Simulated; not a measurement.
# Si4Re4La2, r2SCAN: a self-consistent calculation at fixed positions

Program: an electronic-structure code (development build), plane waves with its own PAW datasets. The cell is disordered. It was generated, and needn't be a real material.

## Input

Lengths are in Å, energies in eV and positions fractional. Keys for the starting density, mixing and convergence are left out.

```yaml
crystal:
  lattice:
    - [5.86199, 1.724155, 1.872855]
    - [-0.748155, 6.273559, -0.581659]
    - [0.093399, -0.458835, 5.37825]
  atoms:
    - { symbol: Si, position: [0.852276, 0.699986, 0.61199] }
    - { symbol: Si, position: [0.990292, 0.371186, 0.683796] }
    - { symbol: Re, position: [0.10695, 0.205838, 0.194479] }
    - { symbol: Re, position: [0.951798, 0.678947, 0.121533] }
    - { symbol: Re, position: [0.562066, 0.521597, 0.853508] }
    - { symbol: Re, position: [0.704915, 0.220757, 0.105402] }
    - { symbol: La, position: [0.321682, 0.599205, 0.451011] }
    - { symbol: La, position: [0.488769, 0.0652, 0.66778] }
    - { symbol: Si, position: [0.957706, 0.019107, 0.56025] }
    - { symbol: Si, position: [0.570458, 0.872213, 0.129096] }
kpoints:
  mp_grid: { grid: [3, 3, 4], shift: [0.5, 0.0, 0.5] }
magnetization:
  spin_polarized: false
scf:
  occupations: { method: gaussian, width: 0.2913 }
  lower_state_search: "off"
hamiltonian:
  pseudopotentials: { kind: paw }
  xc: r2scan
basis:
  ecutwfc: 500
```

## Result

- Free energy: -58601.7309 eV per cell, -5860.1731 eV per atom (its zero depends on the PAW datasets)
- Energy extrapolated to zero smearing: -58601.5339 eV per cell
- Valence electrons: 98
- k-points at the start of the run: 18
- Spin: not polarised

Electrons near each atom are the smooth valence density's integral over a sphere (radii in Å: Si 1.40, Re 1.40, La 1.40). The spheres may overlap, only waves up to 11 Å⁻¹ are summed, and the values aren't ionic charges.

| Atom | Electrons |
|---|---|
| Si 1 | 3.88 |
| Si 2 | 3.77 |
| Re 3 | 13.42 |
| Re 4 | 13.34 |
| Re 5 | 13.69 |
| Re 6 | 13.48 |
| La 7 | 8.42 |
| La 8 | 8.42 |
| Si 9 | 3.67 |
| Si 10 | 3.66 |

Long-wave Fourier components of the smooth valence density, as its integral over the cell times exp(-iG·r), in electrons:

| h k l | d, Å | Re | Im |
|---|---|---|---|
| 0 1 0 | 6.126 | -9.55 | -7.61 |
| 1 0 0 | 6.011 | -0.27 | 9.54 |
| 0 0 1 | 5.041 | 15.1 | -10.2 |
| 1 1 0 | 4.777 | 3.89 | 1.41 |
| 1 0 1 | 4.654 | -0.82 | -6.01 |
| 0 1 -1 | 4.413 | 1.07 | -1.24 |
| 1 -1 0 | 3.928 | 1.32 | -2.54 |
| 1 -1 1 | 3.816 | 5.83 | -6.67 |
| 1 1 1 | 3.604 | 5.61 | 2.31 |
| 0 1 1 | 3.521 | -10.5 | -9.52 |
| 1 0 -1 | 3.373 | 4.80 | 30.8 |
| 1 1 -1 | 3.345 | 0.73 | -4.55 |
| 0 2 0 | 3.063 | -7.78 | -21.9 |
| 2 0 1 | 3.038 | -0.10 | -4.35 |

This state isn't known to be the ground state.
